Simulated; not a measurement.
# Ca2Na2C3O9, PBE: a self-consistent calculation at fixed positions

Program: an electronic-structure code (development build), plane waves with its own PAW datasets. The cell is disordered. It was generated, and needn't be a real material.

## Input

Lengths are in Å, energies in eV and positions fractional. Keys for the starting density, mixing and convergence are left out.

```yaml
crystal:
  lattice:
    - [4.99382, 0.561687, 0.641598]
    - [-0.570631, 6.927882, 0.42013]
    - [0.664281, -0.77173, 5.708777]
  atoms:
    - { symbol: Ca, position: [0.990839, 0.918047, 0.819858] }
    - { symbol: Ca, position: [0.83651, 0.679267, 0.3749] }
    - { symbol: Na, position: [0.544251, 0.083916, 0.563593] }
    - { symbol: Na, position: [0.016089, 0.338767, 0.641053] }
    - { symbol: C, position: [0.365779, 0.06668, 0.000205] }
    - { symbol: C, position: [0.121094, 0.43022, 0.044343] }
    - { symbol: O, position: [0.597211, 0.270153, 0.926895] }
    - { symbol: O, position: [0.357418, 0.27479, 0.261812] }
    - { symbol: O, position: [0.493863, 0.761915, 0.855103] }
    - { symbol: O, position: [0.212248, 0.865136, 0.160807] }
    - { symbol: O, position: [0.83873, 0.598101, 0.948195] }
    - { symbol: O, position: [0.649754, 0.108026, 0.139434] }
    - { symbol: C, position: [0.705173, 0.338052, 0.290159] }
    - { symbol: O, position: [0.387337, 0.650175, 0.252352] }
    - { symbol: O, position: [0.469882, 0.478152, 0.617036] }
    - { symbol: O, position: [0.57067, 0.857343, 0.130506] }
kpoints:
  mp_grid: { grid: [4, 3, 3], shift: [0.5, 0.5, 0.5] }
magnetization:
  spin_polarized: false
scf:
  occupations: { method: fermi_dirac }
  lower_state_search: "off"
hamiltonian:
  pseudopotentials: { kind: paw }
  xc: pbe
basis:
  ecutwfc: 420
```

## Result

- Free energy: -12426.8571 eV per cell, -776.6786 eV per atom (its zero depends on the PAW datasets)
- Energy extrapolated to zero smearing: -12426.7145 eV per cell
- Valence electrons: 104
- k-points at the start of the run: 18
- Spin: not polarised

Electrons near each atom are the smooth valence density's integral over a sphere (radii in Å: Ca 1.40, Na 1.40, C 1.06, O 0.95). The spheres may overlap, only waves up to 11 Å⁻¹ are summed, and the values aren't ionic charges.

| Atom | Electrons |
|---|---|
| Ca 1 | 8.45 |
| Ca 2 | 8.48 |
| Na 3 | 8.38 |
| Na 4 | 8.36 |
| C 5 | 3.26 |
| C 6 | 2.97 |
| O 7 | 5.38 |
| O 8 | 5.42 |
| O 9 | 5.33 |
| O 10 | 5.45 |
| O 11 | 5.39 |
| O 12 | 5.52 |
| C 13 | 3.16 |
| O 14 | 5.31 |
| O 15 | 5.30 |
| O 16 | 5.43 |

Long-wave Fourier components of the smooth valence density, as the integral over the cell of the density times exp(-iG·r), in electrons:

| h k l | d, Å | Re | Im |
|---|---|---|---|
| 0 1 0 | 6.929 | 1.21 | 1.53 |
| 0 0 1 | 5.628 | 10.3 | -4.77 |
| 1 0 0 | 4.931 | -15.2 | 6.91 |
| 0 1 -1 | 4.582 | 2.54 | 7.58 |
| 1 0 1 | 4.213 | -4.63 | 8.91 |
| 0 1 1 | 4.182 | 13.5 | 7.76 |
| 1 1 0 | 4.130 | -8.15 | 4.19 |
| 1 -1 0 | 3.913 | -6.36 | -5.74 |
| 1 -1 1 | 3.633 | -7.74 | 0.79 |
| 1 1 1 | 3.567 | 7.19 | 0.39 |
| 0 2 0 | 3.465 | -7.88 | 3.28 |
| 1 0 -1 | 3.351 | 1.59 | -9.12 |
| 1 1 -1 | 3.135 | 0.17 | -5.24 |
| 0 2 -1 | 3.081 | 5.01 | -3.41 |

This state isn't known to be the ground state.
